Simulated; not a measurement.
# Pt4Tb2, r2SCAN: a self-consistent calculation at fixed positions

Program: an electronic-structure code (development build), plane waves with its own PAW datasets. The cell matches entry 1523487 of the Crystallography Open Database, at 1.027 times its volume per atom.

## Input

Lengths are in Å, energies in eV and positions fractional. Keys for the starting density, mixing and convergence are left out.

```yaml
crystal:
  lattice:
    - [0.0, 3.83952255, 3.83952255]
    - [3.83952255, 0.0, 3.83952255]
    - [3.83952255, 3.83952255, 0.0]
  atoms:
    - { symbol: Pt, position: [0.625, 0.625, 0.625] }
    - { symbol: Pt, position: [0.125, 0.625, 0.625] }
    - { symbol: Pt, position: [0.625, 0.625, 0.125] }
    - { symbol: Pt, position: [0.625, 0.125, 0.625] }
    - { symbol: Tb, position: [0.0, 0.0, 0.0] }
    - { symbol: Tb, position: [0.25, 0.25, 0.25] }
kpoints:
  mp_grid: { grid: [4, 4, 4], shift: [0.0, 0.0, 0.0] }
magnetization:
  spin_polarized: true
scf:
  occupations: { method: fermi_dirac, width: 0.0308 }
hamiltonian:
  pseudopotentials: { kind: paw }
  xc: r2scan
basis:
  ecutwfc: 500
```

## Result

- Free energy: -70068.1434 eV per cell, -11678.0239 eV per atom (its zero depends on the PAW datasets)
- Energy extrapolated to zero smearing: -70068.1378 eV per cell
- Valence electrons: 110
- k-points at the start of the run: 8
- Spin: collinear
- Total spin moment of the cell: about 12.2 μB

Electrons near each atom are the smooth valence density's integral over a sphere (radii in Å: Pt 1.40, Tb 1.40). The spheres may overlap, only waves up to 11 Å⁻¹ are summed, and the values aren't ionic charges. The spin moments are the program's own, from other spheres that don't overlap.

| Atom | Electrons | Spin moment, μB |
|---|---|---|
| Pt 1 | 17.14 | -0.02 |
| Pt 2 | 17.14 | -0.02 |
| Pt 3 | 17.14 | -0.02 |
| Pt 4 | 17.14 | -0.02 |
| Tb 5 | 16.72 | 6.03 |
| Tb 6 | 16.72 | 6.03 |

Long-wave Fourier components of the smooth valence density, as its integral over the cell times exp(-iG·r), in electrons:

| h k l | d, Å | Re | Im |
|---|---|---|---|
| 0 0 1 | 4.434 | -5.50 | 5.50 |
| 0 1 0 | 4.434 | -5.50 | 5.50 |
| 1 0 0 | 4.434 | -5.50 | 5.50 |
| 1 1 1 | 4.434 | -5.50 | -5.50 |
| 0 1 -1 | 2.715 | 21.0 | 0.00 |
| 1 0 -1 | 2.715 | 21.0 | 0.00 |
| 1 1 2 | 2.715 | 21.0 | 0.00 |
| 1 2 1 | 2.715 | 21.0 | 0.00 |
| 1 -1 0 | 2.715 | 21.0 | 0.00 |
| 2 1 1 | 2.715 | 21.0 | 0.00 |
| 0 1 2 | 2.315 | 20.5 | 20.5 |
| 0 2 1 | 2.315 | 20.5 | 20.5 |
| 1 0 2 | 2.315 | 20.5 | 20.5 |
| 1 2 0 | 2.315 | 20.5 | 20.5 |

This state isn't known to be the ground state. An open f shell has many self-consistent states, and a run often ends in a higher one.
